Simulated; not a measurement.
# Sb2Mg2Ca, r2SCAN: a self-consistent calculation at fixed positions

Program: an electronic-structure code (development build), plane waves with its own PAW datasets. The cell is a crystal's, with a point defect. It was generated, and needn't be a real material.

## Input

Lengths are in Å, energies in eV and positions fractional. Keys for the starting density, mixing and convergence are left out.

```yaml
crystal:
  lattice:
    - [4.657109, 0.10886, 0.016756]
    - [-2.234279, 3.939501, 0.033529]
    - [0.027256, 0.078711, 7.517357]
  atoms:
    - { symbol: Sb, position: [0.064895, 0.057069, 0.978391] }
    - { symbol: Mg, position: [0.367472, 0.704476, 0.631642] }
    - { symbol: Mg, position: [0.678117, 0.352044, 0.369275] }
    - { symbol: Ca, position: [0.430517, 0.717099, 0.251968] }
    - { symbol: Sb, position: [0.694154, 0.321388, 0.73717] }
kpoints:
  mp_grid: { grid: [5, 5, 3], shift: [0.0, 0.5, 0.0] }
magnetization:
  spin_polarized: false
scf:
  occupations: { method: fermi_dirac, width: 0.0693 }
  lower_state_search: "off"
hamiltonian:
  pseudopotentials: { kind: paw }
  xc: r2scan
basis:
  ecutwfc: 500
```

## Result

- Free energy: -18670.6600 eV per cell, -3734.1320 eV per atom (its zero depends on the PAW datasets)
- Energy extrapolated to zero smearing: -18670.6357 eV per cell
- Valence electrons: 60
- k-points at the start of the run: 38
- Spin: not polarised

Electrons near each atom are the smooth valence density's integral over a sphere (radii in Å: Sb 1.40, Mg 1.40, Ca 1.40). The spheres may overlap, only waves up to 11 Å⁻¹ are summed, and the values aren't ionic charges.

| Atom | Electrons |
|---|---|
| Sb 1 | 13.02 |
| Mg 2 | 9.01 |
| Mg 3 | 9.04 |
| Ca 4 | 8.54 |
| Sb 5 | 13.17 |

Long-wave Fourier components of the smooth valence density, as the integral over the cell of the density times exp(-iG·r), in electrons:

| h k l | d, Å | Re | Im |
|---|---|---|---|
| 0 0 1 | 7.516 | -0.31 | 6.57 |
| 1 0 0 | 4.104 | -8.77 | 4.34 |
| 0 1 0 | 3.990 | -2.93 | -5.73 |
| 1 -1 0 | 3.940 | -5.95 | -2.00 |
| 0 0 2 | 3.758 | -7.85 | 1.15 |
| 1 0 1 | 3.627 | 12.9 | -3.42 |
| 1 0 -1 | 3.578 | 17.9 | -7.74 |
| 0 1 1 | 3.555 | 20.1 | -3.64 |
| 1 -1 -1 | 3.497 | 11.8 | 4.75 |
| 0 1 -1 | 3.494 | 8.32 | -3.56 |
| 1 -1 1 | 3.483 | 19.1 | -4.33 |
| 1 0 2 | 2.795 | 6.62 | -4.68 |
| 0 1 2 | 2.764 | 23.7 | -0.20 |
| 1 0 -2 | 2.749 | 24.2 | -12.6 |

This state isn't known to be the ground state.
